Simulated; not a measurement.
# Pt2Y2F4, r2SCAN: a self-consistent calculation at fixed positions

Program: an electronic-structure code (development build), plane waves with its own PAW datasets. The cell is a known structure type with other elements put in, at an estimated volume. It was generated, and needn't be a real material.

## Input

Lengths are in Å, energies in eV and positions fractional. Keys for the starting density, mixing and convergence are left out.

```yaml
crystal:
  lattice:
    - [3.877152, 0.0, 0.0]
    - [1.938576, -4.681118, 0.0]
    - [0.0, 0.0, -6.558957]
  atoms:
    - { symbol: Pt, position: [0.78756, 0.42488, 0.75] }
    - { symbol: Pt, position: [0.21244, 0.57512, 0.25] }
    - { symbol: "Y", position: [0.06858, 0.86284, 0.75] }
    - { symbol: "Y", position: [0.93142, 0.13716, 0.25] }
    - { symbol: F, position: [0.35706, 0.28588, 0.95022] }
    - { symbol: F, position: [0.64294, 0.71412, 0.45022] }
    - { symbol: F, position: [0.64294, 0.71412, 0.04978] }
    - { symbol: F, position: [0.35706, 0.28588, 0.54978] }
kpoints:
  mp_grid: { grid: [5, 4, 3], shift: [0.5, 0.0, 0.5] }
magnetization:
  spin_polarized: false
scf:
  occupations: { method: fermi_dirac }
  lower_state_search: "off"
hamiltonian:
  pseudopotentials: { kind: paw }
  xc: r2scan
basis:
  ecutwfc: 500
```

## Result

- Free energy: -36031.7147 eV per cell, -4503.9643 eV per atom (its zero depends on the PAW datasets)
- Energy extrapolated to zero smearing: -36031.6737 eV per cell
- Valence electrons: 86
- k-points at the start of the run: 22
- Spin: not polarised

Electrons near each atom are the smooth valence density's integral over a sphere (radii in Å: Pt 1.40, Y 1.40, F 0.96). The spheres may overlap, only waves up to 11 Å⁻¹ are summed, and the values aren't ionic charges.

| Atom | Electrons |
|---|---|
| Pt 1 | 17.03 |
| Pt 2 | 17.03 |
| Y 3 | 8.83 |
| Y 4 | 8.83 |
| F 5 | 6.68 |
| F 6 | 6.68 |
| F 7 | 6.68 |
| F 8 | 6.68 |

Long-wave Fourier components of the smooth valence density, as its integral over the cell times exp(-iG·r), in electrons:

| h k l | d, Å | Re | Im |
|---|---|---|---|
| 0 1 0 | 4.681 | -21.8 | 0.00 |
| 0 1 1 | 3.810 | 9.30 | 0.00 |
| 0 1 -1 | 3.810 | -9.30 | 0.00 |
| 1 0 0 | 3.582 | 2.58 | 0.00 |
| 1 1 0 | 3.582 | 2.58 | 0.00 |
| 0 0 2 | 3.280 | -16.6 | 0.00 |
| 1 0 1 | 3.144 | -12.2 | 0.00 |
| 1 0 -1 | 3.144 | 12.2 | 0.00 |
| 1 1 1 | 3.144 | 12.2 | 0.00 |
| 1 1 -1 | 3.144 | -12.2 | 0.00 |
| 0 1 2 | 2.686 | 8.00 | 0.00 |
| 0 1 -2 | 2.686 | 8.00 | 0.00 |
| 1 2 0 | 2.431 | 8.05 | 0.00 |
| 1 -1 0 | 2.431 | 8.05 | 0.00 |

This state isn't known to be the ground state.
